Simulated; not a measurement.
# SeCs2Cl6, r2SCAN: a self-consistent calculation at fixed positions

Program: an electronic-structure code (development build), plane waves with its own PAW datasets. The cell is disordered. It was generated, and needn't be a real material.

## Input

Lengths are in Å, energies in eV and positions fractional. Keys for the starting density, mixing and convergence are left out.

```yaml
crystal:
  lattice:
    - [6.955184, 0.203925, -0.770413]
    - [-0.508556, 6.80202, 0.137613]
    - [0.279183, -1.097181, 5.939998]
  atoms:
    - { symbol: Se, position: [0.910905, 0.62322, 0.459931] }
    - { symbol: Cs, position: [0.321749, 0.327147, 0.386939] }
    - { symbol: Cs, position: [0.681602, 0.774129, 0.968909] }
    - { symbol: Cl, position: [0.96754, 0.265115, 0.880499] }
    - { symbol: Cl, position: [0.163266, 0.825982, 0.257667] }
    - { symbol: Cl, position: [0.79152, 0.261357, 0.240389] }
    - { symbol: Cl, position: [0.231085, 0.921084, 0.798213] }
    - { symbol: Cl, position: [0.558676, 0.254876, 0.892205] }
    - { symbol: Cl, position: [0.215648, 0.558994, 0.920643] }
kpoints:
  mp_grid: { grid: [3, 3, 3], shift: [0.5, 0.5, 0.0] }
magnetization:
  spin_polarized: false
scf:
  occupations: { method: gaussian, width: 0.0405 }
  lower_state_search: "off"
hamiltonian:
  pseudopotentials: { kind: paw }
  xc: r2scan
basis:
  ecutwfc: 500
```

## Result

- Free energy: -23355.0057 eV per cell, -2595.0006 eV per atom (its zero depends on the PAW datasets)
- Energy extrapolated to zero smearing: -23354.9994 eV per cell
- Valence electrons: 76
- k-points at the start of the run: 14
- Spin: not polarised

Electrons near each atom are the smooth valence density's integral over a sphere (radii in Å: Se 1.40, Cs 1.40, Cl 1.28). The spheres may overlap, only waves up to 11 Å⁻¹ are summed, and the values aren't ionic charges.

| Atom | Electrons |
|---|---|
| Se 1 | 14.58 |
| Cs 2 | 6.69 |
| Cs 3 | 6.68 |
| Cl 4 | 6.04 |
| Cl 5 | 6.07 |
| Cl 6 | 6.08 |
| Cl 7 | 6.03 |
| Cl 8 | 6.12 |
| Cl 9 | 6.06 |

Long-wave Fourier components of the smooth valence density, as the integral over the cell of the density times exp(-iG·r), in electrons:

| h k l | d, Å | Re | Im |
|---|---|---|---|
| 1 0 0 | 6.972 | 13.6 | -0.23 |
| 0 1 0 | 6.718 | -11.3 | 3.04 |
| 0 0 1 | 5.947 | 3.55 | -1.99 |
| 1 -1 0 | 4.988 | -9.25 | -14.1 |
| 0 1 -1 | 4.879 | 7.36 | -9.96 |
| 1 0 -1 | 4.706 | -14.1 | 2.76 |
| 1 1 0 | 4.700 | -4.77 | 4.95 |
| 1 0 1 | 4.363 | -6.44 | -5.93 |
| 0 1 1 | 4.122 | 9.24 | -2.74 |
| 1 1 -1 | 4.035 | 8.81 | -3.19 |
| 1 -1 1 | 3.961 | -6.36 | 16.6 |
| 1 -1 -1 | 3.696 | 2.61 | 14.9 |
| 2 0 0 | 3.486 | -6.12 | 5.16 |
| 1 1 1 | 3.417 | 15.4 | -3.75 |

This state isn't known to be the ground state.
